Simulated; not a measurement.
# Ru4Te8As, PBE: a self-consistent calculation at fixed positions

Program: an electronic-structure code (development build), plane waves with its own PAW datasets. The cell is a crystal's, with a point defect. It was generated, and needn't be a real material.

## Input

Lengths are in Å, energies in eV and positions fractional. Keys for the starting density, mixing and convergence are left out.

```yaml
crystal:
  lattice:
    - [6.767296, 0.024886, 0.046772]
    - [0.024886, 6.645085, 0.018545]
    - [0.046772, 0.018545, 6.758572]
  atoms:
    - { symbol: Ru, position: [0.003609, 0.010451, 0.014266] }
    - { symbol: Ru, position: [0.492765, 0.005417, 0.509105] }
    - { symbol: Ru, position: [0.502854, 0.492822, 0.006769] }
    - { symbol: Ru, position: [0.996485, 0.504221, 0.490331] }
    - { symbol: Te, position: [0.368031, 0.385716, 0.372192] }
    - { symbol: Te, position: [0.133796, 0.630015, 0.87224] }
    - { symbol: Te, position: [0.878903, 0.124105, 0.623409] }
    - { symbol: Te, position: [0.62163, 0.870783, 0.129373] }
    - { symbol: Te, position: [0.620008, 0.633245, 0.633612] }
    - { symbol: Te, position: [0.866883, 0.371168, 0.134067] }
    - { symbol: Te, position: [0.13345, 0.87213, 0.370035] }
    - { symbol: Te, position: [0.377103, 0.121409, 0.874361] }
    - { symbol: As, position: [0.403869, 0.689617, 0.369207] }
kpoints:
  mp_grid: { grid: [3, 3, 3], shift: [0.0, 0.0, 0.5] }
magnetization:
  spin_polarized: false
scf:
  occupations: { method: fermi_dirac }
  lower_state_search: "off"
hamiltonian:
  pseudopotentials: { kind: paw }
  xc: pbe
basis:
  ecutwfc: 420
```

## Result

- Free energy: -84202.7606 eV per cell, -6477.1354 eV per atom (its zero depends on the PAW datasets)
- Energy extrapolated to zero smearing: -84202.6218 eV per cell
- Valence electrons: 207
- k-points at the start of the run: 14
- Spin: not polarised

Electrons near each atom are the smooth valence density's integral over a sphere (radii in Å: Ru 1.40, Te 1.40, As 1.40). The spheres may overlap, only waves up to 11 Å⁻¹ are summed, and the values aren't ionic charges.

| Atom | Electrons |
|---|---|
| Ru 1 | 15.00 |
| Ru 2 | 15.22 |
| Ru 3 | 15.09 |
| Ru 4 | 15.04 |
| Te 5 | 14.64 |
| Te 6 | 14.03 |
| Te 7 | 14.05 |
| Te 8 | 14.17 |
| Te 9 | 14.27 |
| Te 10 | 14.07 |
| Te 11 | 14.44 |
| Te 12 | 14.07 |
| As 13 | 15.65 |

Long-wave Fourier components of the smooth valence density, as its integral over the cell times exp(-iG·r), in electrons:

| h k l | d, Å | Re | Im |
|---|---|---|---|
| 1 0 0 | 6.767 | -12.6 | -9.73 |
| 0 0 1 | 6.758 | -9.37 | -12.5 |
| 0 1 0 | 6.645 | -4.78 | 12.8 |
| 1 0 1 | 4.815 | 0.65 | 10.3 |
| 1 1 0 | 4.759 | 12.4 | -9.19 |
| 0 1 1 | 4.751 | 11.2 | -3.90 |
| 1 0 -1 | 4.749 | 10.4 | 0.56 |
| 0 1 -1 | 4.725 | -4.21 | -14.3 |
| 1 -1 0 | 4.724 | -3.79 | 12.6 |
| 1 1 1 | 3.916 | 4.79 | -5.23 |
| 1 -1 1 | 3.882 | 26.0 | -6.97 |
| 1 1 -1 | 3.866 | 15.1 | 12.7 |
| 1 -1 -1 | 3.861 | 9.69 | -9.93 |
| 2 0 0 | 3.383 | 44.2 | 10.7 |

This state isn't known to be the ground state.
